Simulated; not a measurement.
# BaTaS2, a composed functional: a self-consistent calculation at fixed positions

Program: an electronic-structure code (development build), plane waves with its own PAW datasets. The cell is a known structure type with other elements put in, then strained and with its atoms displaced. It was generated, and needn't be a real material.

## Input

Lengths are in Å, energies in eV and positions fractional. Keys for the starting density, mixing and convergence are left out.

```yaml
crystal:
  lattice:
    - [3.723179, 0.000589, 0.015892]
    - [-1.861079, 3.319199, -0.032301]
    - [0.031058, -0.05496, 7.465985]
  atoms:
    - { symbol: Ba, position: [0.348111, 0.682793, 0.538132] }
    - { symbol: Ta, position: [0.002634, 0.005339, 0.997393] }
    - { symbol: S, position: [0.326723, 0.674842, 0.184281] }
    - { symbol: S, position: [0.672099, 0.347647, 0.818406] }
kpoints:
  mp_grid: { grid: [4, 3, 2], shift: [0, 0, 0] }
magnetization:
  spin_polarized: false
scf:
  occupations: { method: fermi_dirac }
hamiltonian:
  pseudopotentials: { kind: paw }
  xc:
    exchange: pbe
    correlation: pbe
    exx: { coeff: 0.293, omega: 0.181 }
basis:
  ecutwfc: 420
```

## Result

The hybrid ran on the mesh above. Its free energy and density were then corrected to a 6×5×3 mesh, by adding the change that a PBE run showed between the two meshes.

- Free energy: -17696.6937 eV per cell, -4424.1734 eV per atom (its zero depends on the PAW datasets)
- Valence electrons: 35
- k-points at the start of the run: 14
- Spin: not polarised

Electrons near each atom are the smooth valence density's integral over a sphere (radii in Å: Ba 1.40, Ta 1.40, S 1.32). The spheres may overlap, only waves up to 11 Å⁻¹ are summed, and the values aren't ionic charges.

| Atom | Electrons |
|---|---|
| Ba 1 | 7.53 |
| Ta 2 | 11.00 |
| S 3 | 5.55 |
| S 4 | 5.56 |

Long-wave Fourier components of the smooth valence density, as its integral over the cell times exp(-iG·r), in electrons:

| h k l | d, Å | Re | Im |
|---|---|---|---|
| 0 0 1 | 7.465 | 7.85 | 2.09 |
| 0 0 2 | 3.733 | 7.32 | -1.95 |
| 0 1 0 | 3.319 | 2.39 | 3.74 |
| 1 0 0 | 3.248 | 1.99 | -3.37 |
| 1 -1 0 | 3.247 | 1.99 | 3.29 |
| 0 1 -1 | 3.050 | 3.36 | -2.80 |
| 0 1 1 | 3.017 | 10.3 | -3.72 |
| 1 -1 1 | 2.993 | 10.5 | -2.82 |
| 1 0 1 | 2.978 | 3.73 | 2.26 |
| 1 0 -1 | 2.978 | 10.9 | 2.94 |
| 1 -1 -1 | 2.962 | 3.58 | -2.84 |
| 0 1 -2 | 2.499 | 2.28 | 1.10 |
| 0 0 3 | 2.488 | -0.02 | 1.93 |
| 1 -1 2 | 2.467 | 8.08 | 2.59 |

This state isn't known to be the ground state.
